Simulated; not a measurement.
# CeNi2Si2, HSE06: a self-consistent calculation at fixed positions

Program: an electronic-structure code (development build), plane waves with its own PAW datasets. The cell is a known structure type with other elements put in, at an estimated volume. It was generated, and needn't be a real material.

## Input

Lengths are in Å, energies in eV and positions fractional. Keys for the starting density, mixing and convergence are left out.

```yaml
crystal:
  lattice:
    - [0.0, 3.928799, 0.0]
    - [3.928799, 0.0, 0.0]
    - [1.964399, 1.964399, -5.016611]
  atoms:
    - { symbol: Ce, position: [0.0, 0.0, 0.0] }
    - { symbol: Ni, position: [0.75, 0.25, 0.5] }
    - { symbol: Ni, position: [0.25, 0.75, 0.5] }
    - { symbol: Si, position: [0.375, 0.375, 0.25] }
    - { symbol: Si, position: [0.625, 0.625, 0.75] }
kpoints:
  mp_grid: { grid: [3, 3, 2], shift: [0, 0, 0] }
magnetization:
  spin_polarized: false
scf:
  occupations: { method: fermi_dirac, width: 0.0335 }
hamiltonian:
  pseudopotentials: { kind: paw }
  xc: hse06
basis:
  ecutwfc: 420
```

## Result

The hybrid ran on the mesh above. Its free energy and density were then corrected to a 5×5×4 mesh, by adding the change that a PBE run showed between the two meshes.

- Free energy: -19530.3982 eV per cell, -3906.0796 eV per atom (its zero depends on the PAW datasets)
- Valence electrons: 56
- Spin: not polarised

Electrons near each atom are the smooth valence density's integral over a sphere (radii in Å: Ce 1.40, Ni 1.38, Si 1.40). The spheres may overlap, only waves up to 11 Å⁻¹ are summed, and the values aren't ionic charges.

| Atom | Electrons |
|---|---|
| Ce 1 | 9.28 |
| Ni 2 | 17.98 |
| Ni 3 | 17.98 |
| Si 4 | 3.69 |
| Si 5 | 3.69 |

Long-wave Fourier components of the smooth valence density, as its integral over the cell times exp(-iG·r), in electrons:

| h k l | d, Å | Re | Im |
|---|---|---|---|
| 0 0 1 | 5.017 | -24.2 | 0.00 |
| 0 1 1 | 3.658 | 3.56 | 0.00 |
| 1 0 1 | 3.658 | 3.55 | 0.00 |
| 0 1 0 | 3.658 | 3.57 | 0.00 |
| 1 0 0 | 3.658 | 3.56 | 0.00 |
| 1 1 1 | 2.778 | -21.0 | 0.00 |
| 1 -1 0 | 2.778 | -21.0 | 0.00 |
| 0 1 2 | 2.547 | 3.91 | 0.00 |
| 0 1 -1 | 2.547 | 3.93 | 0.00 |
| 1 0 2 | 2.547 | 3.90 | 0.00 |
| 1 0 -1 | 2.547 | 3.90 | 0.00 |
| 0 0 2 | 2.508 | 26.6 | 0.00 |
| 1 1 0 | 2.430 | 27.0 | 0.00 |
| 1 1 2 | 2.430 | 27.0 | 0.00 |

This state isn't known to be the ground state.
